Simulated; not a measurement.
# Mo4Se8Ga, a composed functional: a self-consistent calculation at fixed positions

Program: an electronic-structure code (development build), plane waves with its own PAW datasets. The cell is a slab in vacuum. It was generated, and needn't be a real material.

## Input

Lengths are in Å, energies in eV and positions fractional. Keys for the starting density, mixing and convergence are left out.

```yaml
crystal:
  lattice:
    - [7.231834, 0.0, 0.0]
    - [3.497616, -6.221723, 0.0]
    - [0.0, 0.0, 16.019198]
  atoms:
    - { symbol: Mo, position: [0.450417, 0.420036, 0.052307], spin: 2.0 }
    - { symbol: Mo, position: [0.434084, 0.842954, 0.051405], spin: 2.0 }
    - { symbol: Mo, position: [0.828219, 0.466315, 0.053604], spin: 2.0 }
    - { symbol: Mo, position: [0.561463, 0.565622, 0.202378], spin: 2.0 }
    - { symbol: Se, position: [0.750275, 0.732555, 0.136573] }
    - { symbol: Se, position: [0.741017, 0.214914, 0.153792] }
    - { symbol: Se, position: [0.219318, 0.745633, 0.139119] }
    - { symbol: Se, position: [0.888638, 0.888135, 0.312705] }
    - { symbol: Se, position: [0.439467, 0.381966, 0.335908] }
    - { symbol: Se, position: [0.415148, 0.851766, 0.332291] }
    - { symbol: Se, position: [0.895162, 0.396896, 0.340155] }
    - { symbol: Se, position: [0.234518, 0.22897, 0.11881] }
    - { symbol: Ga, position: [0.251629, 0.224442, 0.284051] }
kpoints:
  mp_grid: { grid: [3, 3, 1], shift: [0.5, 0.5, 0.0] }
magnetization:
  spin_polarized: true
scf:
  occupations: { method: fermi_dirac, width: 0.0398 }
hamiltonian:
  pseudopotentials: { kind: paw }
  xc: { exchange: rpbe, correlation: lyp }
basis:
  ecutwfc: 420
```

## Result

- Free energy: -67427.7161 eV per cell, -5186.7474 eV per atom (its zero depends on the PAW datasets)
- Energy extrapolated to zero smearing: -67427.6850 eV per cell
- Valence electrons: 197
- k-points at the start of the run: 5
- Spin: collinear
- Total spin moment of the cell: about 0.1 μB

Electrons near each atom are the smooth valence density's integral over a sphere (radii in Å: Mo 1.40, Se 1.40, Ga 1.40). The spheres may overlap, only waves up to 11 Å⁻¹ are summed, and the values aren't ionic charges. The spin moments are the program's own, from other spheres that don't overlap.

| Atom | Electrons | Spin moment, μB |
|---|---|---|
| Mo 1 | 12.52 | 0.33 |
| Mo 2 | 12.63 | 0.13 |
| Mo 3 | 12.78 | -0.22 |
| Mo 4 | 12.82 | -0.02 |
| Se 5 | 15.59 | 0.00 |
| Se 6 | 15.22 | -0.01 |
| Se 7 | 15.28 | -0.01 |
| Se 8 | 14.54 | 0.00 |
| Se 9 | 14.89 | -0.03 |
| Se 10 | 14.86 | -0.04 |
| Se 11 | 14.79 | -0.04 |
| Se 12 | 15.09 | 0.00 |
| Ga 13 | 12.16 | 0.00 |

Long-wave Fourier components of the smooth valence density, as the integral over the cell of the density times exp(-iG·r), in electrons:

| h k l | d, Å | Re | Im |
|---|---|---|---|
| 0 0 1 | 16.019 | 50.3 | -141 |
| 0 0 2 | 8.010 | -32.2 | -33.8 |
| 1 0 0 | 6.304 | -28.0 | 0.83 |
| 0 1 0 | 6.222 | -24.2 | -1.95 |
| 1 1 0 | 6.201 | 2.80 | -23.7 |
| 1 0 1 | 5.866 | -13.1 | 17.5 |
| 1 0 -1 | 5.866 | -14.8 | -13.9 |
| 0 1 1 | 5.800 | -15.7 | 18.2 |
| 0 1 -1 | 5.800 | -10.5 | -6.25 |
| 1 1 1 | 5.783 | -8.45 | -14.9 |
| 1 1 -1 | 5.783 | 15.5 | -10.1 |
| 0 0 3 | 5.340 | 24.8 | -38.3 |
| 1 0 2 | 4.954 | 0.45 | 6.59 |
| 1 0 -2 | 4.954 | -8.21 | -8.87 |

This state isn't known to be the ground state.
